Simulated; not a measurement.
# Ga2Na2P4K4, r2SCAN: a self-consistent calculation at fixed positions

Program: an electronic-structure code (development build), plane waves with its own PAW datasets. The cell is a slab in vacuum. It was generated, and needn't be a real material.

## Input

Lengths are in Å, energies in eV and positions fractional. Keys for the starting density, mixing and convergence are left out.

```yaml
crystal:
  lattice:
    - [9.569574, 0.0, 0.0]
    - [5.478791, 11.937155, 0.0]
    - [0.0, 0.0, 15.472567]
  atoms:
    - { symbol: Ga, position: [0.422638, 0.923848, 0.046609] }
    - { symbol: Ga, position: [0.243829, 0.772144, 0.13505] }
    - { symbol: Na, position: [0.900611, 0.927601, 0.0434] }
    - { symbol: Na, position: [0.73461, 0.77623, 0.1383] }
    - { symbol: P, position: [0.485697, 0.723281, 0.063603] }
    - { symbol: P, position: [0.168617, 0.987065, 0.115039] }
    - { symbol: P, position: [0.580662, 0.016561, 0.104049] }
    - { symbol: P, position: [0.053755, 0.69956, 0.076757] }
    - { symbol: K, position: [0.265174, 0.218363, 0.084288] }
    - { symbol: K, position: [0.377084, 0.49072, 0.09577] }
    - { symbol: K, position: [0.881602, 0.485999, 0.095084] }
    - { symbol: K, position: [0.784473, 0.214058, 0.079873] }
kpoints:
  mp_grid: { grid: [2, 2, 1], shift: [0.0, 0.0, 0.0] }
magnetization:
  spin_polarized: false
scf:
  occupations: { method: fermi_dirac }
  lower_state_search: "off"
hamiltonian:
  pseudopotentials: { kind: paw }
  xc: r2scan
basis:
  ecutwfc: 500
```

## Result

- Free energy: -19762.8259 eV per cell, -1646.9022 eV per atom (its zero depends on the PAW datasets)
- Energy extrapolated to zero smearing: -19762.7161 eV per cell
- Valence electrons: 100
- k-points at the start of the run: 4
- Spin: not polarised

Electrons near each atom are the smooth valence density's integral over a sphere (radii in Å: Ga 1.40, Na 1.40, P 1.39, K 1.40). The spheres may overlap, only waves up to 11 Å⁻¹ are summed, and the values aren't ionic charges.

| Atom | Electrons |
|---|---|
| Ga 1 | 11.90 |
| Ga 2 | 11.82 |
| Na 3 | 8.23 |
| Na 4 | 8.24 |
| P 5 | 4.30 |
| P 6 | 4.22 |
| P 7 | 4.21 |
| P 8 | 4.19 |
| K 9 | 7.83 |
| K 10 | 7.81 |
| K 11 | 7.79 |
| K 12 | 7.79 |

Long-wave Fourier components of the smooth valence density, as its integral over the cell times exp(-iG·r), in electrons:

| h k l | d, Å | Re | Im |
|---|---|---|---|
| 0 0 1 | 15.473 | 80.7 | -51.1 |
| 0 1 0 | 11.937 | 16.5 | 22.6 |
| 0 1 1 | 9.451 | 28.3 | 10.8 |
| 0 1 -1 | 9.451 | 1.17 | 21.4 |
| 1 1 0 | 9.053 | 0.85 | -5.01 |
| 1 0 0 | 8.697 | -5.27 | -8.86 |
| 1 1 1 | 7.814 | -2.20 | -5.64 |
| 1 1 -1 | 7.814 | 2.13 | -2.74 |
| 0 0 2 | 7.736 | 35.6 | -75.4 |
| 1 0 1 | 7.582 | -10.4 | -4.75 |
| 1 0 -1 | 7.582 | 0.74 | -8.05 |
| 0 1 2 | 6.492 | 27.8 | -5.93 |
| 0 1 -2 | 6.492 | -5.84 | 9.86 |
| 1 2 0 | 6.297 | -2.05 | 0.04 |

This state isn't known to be the ground state.
